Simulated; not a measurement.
# PbORb2, r2SCAN: a self-consistent calculation at fixed positions

Program: an electronic-structure code (development build), plane waves with its own PAW datasets. The system is an isolated atom, molecule or cluster in a periodic box.

## Input

Lengths are in Å, energies in eV and positions fractional. Keys for the starting density, mixing and convergence are left out.

```yaml
crystal:
  lattice:
    - [8.47842, 0.0, 0.0]
    - [0.0, 11.273174, 0.0]
    - [0.0, 0.0, 10.356929]
  atoms:
    - { symbol: Pb, position: [0.416992932, 0.686384575, 0.598106668] }
    - { symbol: O, position: [0.54186645, 0.522294157, 0.554862681] }
    - { symbol: Rb, position: [0.534036128, 0.313615425, 0.65864] }
    - { symbol: Rb, position: [0.583007068, 0.40934161, 0.34136] }
kpoints:
  mp_grid: { grid: [1, 1, 1], shift: [0.0, 0.0, 0.0] }
magnetization:
  spin_polarized: false
scf:
  occupations: { method: gaussian, width: 0.0609 }
  lower_state_search: "off"
hamiltonian:
  pseudopotentials: { kind: paw }
  xc: r2scan
basis:
  ecutwfc: 500
```

## Result

- Free energy: -19042.7242 eV per cell, -4760.6811 eV per atom (its zero depends on the PAW datasets)
- Energy extrapolated to zero smearing: -19042.6915 eV per cell
- Valence electrons: 38
- k-points at the start of the run: 1
- Spin: not polarised

Electrons near each atom are the smooth valence density's integral over a sphere (radii in Å: Pb 1.40, O 0.95, Rb 1.40). The spheres may overlap, only waves up to 11 Å⁻¹ are summed, and the values aren't ionic charges.

| Atom | Electrons |
|---|---|
| Pb 1 | 11.91 |
| O 2 | 5.55 |
| Rb 3 | 7.46 |
| Rb 4 | 7.46 |

Long-wave Fourier components of the smooth valence density, as its integral over the cell times exp(-iG·r), in electrons:

| h k l | d, Å | Re | Im |
|---|---|---|---|
| 0 1 0 | 11.273 | -21.4 | 1.06 |
| 0 0 1 | 10.357 | -25.3 | 9.61 |
| 1 0 0 | 8.478 | -31.1 | 0.67 |
| 0 1 1 | 7.627 | 10.2 | -6.19 |
| 0 1 -1 | 7.627 | 19.2 | -1.97 |
| 1 1 0 | 6.776 | 26.6 | -3.39 |
| 1 -1 0 | 6.776 | 9.18 | -2.34 |
| 1 0 1 | 6.561 | 25.8 | -8.00 |
| 1 0 -1 | 6.561 | 16.5 | 9.11 |
| 1 1 1 | 5.670 | -17.9 | 9.34 |
| 1 1 -1 | 5.670 | -18.6 | -0.06 |
| 1 -1 1 | 5.670 | -12.5 | -1.94 |
| 1 -1 -1 | 5.670 | -1.06 | -1.13 |
| 0 2 0 | 5.637 | -4.14 | 1.38 |

This state isn't known to be the ground state.
